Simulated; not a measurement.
# VK3O8C, r2SCAN: a self-consistent calculation at fixed positions

Program: an electronic-structure code (development build), plane waves with its own PAW datasets. The cell matches entry 7121125 of the Crystallography Open Database, at 1.000 times its volume per atom.

## Input

Lengths are in Å, energies in eV and positions fractional. Keys for the starting density, mixing and convergence are left out.

```yaml
crystal:
  lattice:
    - [4.5, 4.6485, 0.0]
    - [4.5, -4.6485, 0.0]
    - [3.0415, 0.0, -4.70324]
  atoms:
    - { symbol: V, position: [0.41528, 0.41528, 0.79619] }
    - { symbol: K, position: [0.0055, 0.0055, 0.7153] }
    - { symbol: K, position: [0.77035, 0.33365, 0.15714] }
    - { symbol: K, position: [0.33365, 0.77035, 0.15714] }
    - { symbol: O, position: [0.3083, 0.3083, 0.1407] }
    - { symbol: O, position: [0.6639, 0.6639, 0.7278] }
    - { symbol: O, position: [0.6616, 0.6616, 0.3377] }
    - { symbol: O, position: [0.9232, 0.9232, 0.304] }
    - { symbol: O, position: [0.4437, 0.1649, 0.7023] }
    - { symbol: O, position: [0.1649, 0.4437, 0.7023] }
    - { symbol: O, position: [0.6468, 0.232, 0.7336] }
    - { symbol: O, position: [0.232, 0.6468, 0.7336] }
    - { symbol: C, position: [0.7554, 0.7554, 0.446] }
kpoints:
  mp_grid: { grid: [3, 3, 4], shift: [0.5, 0.5, 0.5] }
magnetization:
  spin_polarized: false
scf:
  occupations: { method: fermi_dirac }
  lower_state_search: "off"
hamiltonian:
  pseudopotentials: { kind: paw }
  xc: r2scan
basis:
  ecutwfc: 500
```

## Result

- Free energy: -12347.5289 eV per cell, -949.8099 eV per atom (its zero depends on the PAW datasets)
- Energy extrapolated to zero smearing: -12347.5289 eV per cell
- Valence electrons: 92
- k-points at the start of the run: 12
- Spin: not polarised

Electrons near each atom are the smooth valence density's integral over a sphere (radii in Å: V 1.40, K 1.40, O 0.95, C 1.06). The spheres may overlap, only waves up to 11 Å⁻¹ are summed, and the values aren't ionic charges.

| Atom | Electrons |
|---|---|
| V 1 | 14.20 |
| K 2 | 7.82 |
| K 3 | 7.85 |
| K 4 | 7.85 |
| O 5 | 5.72 |
| O 6 | 5.94 |
| O 7 | 6.00 |
| O 8 | 5.98 |
| O 9 | 5.72 |
| O 10 | 5.72 |
| O 11 | 5.70 |
| O 12 | 5.70 |
| C 13 | 5.93 |

Long-wave Fourier components of the smooth valence density, as the integral over the cell of the density times exp(-iG·r), in electrons:

| h k l | d, Å | Re | Im |
|---|---|---|---|
| 0 1 0 | 5.864 | -12.8 | -2.58 |
| 1 0 0 | 5.864 | -12.8 | -2.58 |
| 0 1 1 | 4.782 | 6.41 | -16.8 |
| 1 0 1 | 4.782 | 6.41 | -16.8 |
| 0 0 1 | 4.703 | 0.11 | 16.4 |
| 1 -1 0 | 4.649 | 18.1 | 0.00 |
| 1 1 1 | 4.298 | -12.5 | 1.99 |
| 1 1 0 | 3.779 | 11.7 | 12.2 |
| 1 -1 1 | 3.306 | -6.72 | 4.24 |
| 1 -1 -1 | 3.306 | -6.72 | -4.24 |
| 0 2 1 | 3.156 | 7.32 | 21.1 |
| 2 0 1 | 3.156 | 7.32 | 21.1 |
| 0 1 -1 | 3.088 | -13.9 | 0.04 |
| 1 0 -1 | 3.088 | -13.9 | 0.04 |

This state isn't known to be the ground state.
